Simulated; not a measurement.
# Ru3Tb3In9, PBE: a self-consistent calculation at fixed positions

Program: an electronic-structure code (development build), plane waves with its own PAW datasets. The cell is a known structure type with other elements put in, then strained and with its atoms displaced. It was generated, and needn't be a real material.

## Input

Lengths are in Å, energies in eV and positions fractional. Keys for the starting density, mixing and convergence are left out.

```yaml
crystal:
  lattice:
    - [6.905485, 0.017619, -0.011632]
    - [0.017619, 6.878259, -0.001457]
    - [-0.011632, -0.001457, 6.909086]
  atoms:
    - { symbol: Ru, position: [0.009365, 0.497163, 0.500484] }
    - { symbol: Ru, position: [0.494181, 0.000458, 0.498915] }
    - { symbol: Ru, position: [0.510283, 0.503247, 0.000471] }
    - { symbol: Tb, position: [0.486817, 0.004852, 0.002345] }
    - { symbol: Tb, position: [0.003786, 0.488205, 0.995962] }
    - { symbol: Tb, position: [0.010521, 0.995884, 0.49658] }
    - { symbol: In, position: [0.990328, 0.007382, 0.989852] }
    - { symbol: In, position: [0.299123, 0.283338, 0.278965] }
    - { symbol: In, position: [0.716193, 0.289719, 0.267101] }
    - { symbol: In, position: [0.696701, 0.709408, 0.278006] }
    - { symbol: In, position: [0.291405, 0.716596, 0.300285] }
    - { symbol: In, position: [0.292094, 0.713808, 0.70487] }
    - { symbol: In, position: [0.702284, 0.71216, 0.698133] }
    - { symbol: In, position: [0.712504, 0.282318, 0.705374] }
    - { symbol: In, position: [0.297488, 0.289329, 0.71453] }
kpoints:
  mp_grid: { grid: [3, 3, 3], shift: [0.5, 0.5, 0.0] }
magnetization:
  spin_polarized: false
scf:
  occupations: { method: fermi_dirac }
  lower_state_search: "off"
hamiltonian:
  pseudopotentials: { kind: paw }
  xc: pbe
basis:
  ecutwfc: 420
```

## Result

- Free energy: -97836.6654 eV per cell, -6522.4444 eV per atom (its zero depends on the PAW datasets)
- Energy extrapolated to zero smearing: -97835.3588 eV per cell
- Valence electrons: 222
- k-points at the start of the run: 14
- Spin: not polarised

Electrons near each atom are the smooth valence density's integral over a sphere (radii in Å: Ru 1.40, Tb 1.40, In 1.40). The spheres may overlap, only waves up to 11 Å⁻¹ are summed, and the values aren't ionic charges.

| Atom | Electrons |
|---|---|
| Ru 1 | 14.97 |
| Ru 2 | 15.07 |
| Ru 3 | 15.05 |
| Tb 4 | 16.91 |
| Tb 5 | 16.87 |
| Tb 6 | 16.88 |
| In 7 | 11.41 |
| In 8 | 11.63 |
| In 9 | 11.62 |
| In 10 | 11.63 |
| In 11 | 11.66 |
| In 12 | 11.66 |
| In 13 | 11.60 |
| In 14 | 11.60 |
| In 15 | 11.63 |

Long-wave Fourier components of the smooth valence density, as its integral over the cell times exp(-iG·r), in electrons:

| h k l | d, Å | Re | Im |
|---|---|---|---|
| 0 0 1 | 6.909 | -7.58 | -0.35 |
| 1 0 0 | 6.905 | -11.2 | -2.58 |
| 0 1 0 | 6.878 | -6.96 | -1.94 |
| 1 0 -1 | 4.892 | -13.5 | 1.77 |
| 1 1 0 | 4.886 | -12.2 | -4.58 |
| 1 0 1 | 4.876 | -12.3 | 4.71 |
| 0 1 -1 | 4.875 | -13.8 | -4.81 |
| 0 1 1 | 4.873 | -13.9 | -5.06 |
| 1 -1 0 | 4.861 | -13.9 | -0.17 |
| 1 1 -1 | 3.994 | 2.97 | -1.31 |
| 1 1 1 | 3.984 | -0.09 | -0.96 |
| 1 -1 -1 | 3.979 | 4.21 | 0.07 |
| 1 -1 1 | 3.972 | 2.30 | 0.02 |
| 0 0 2 | 3.454 | 19.8 | -3.22 |

This state isn't known to be the ground state.
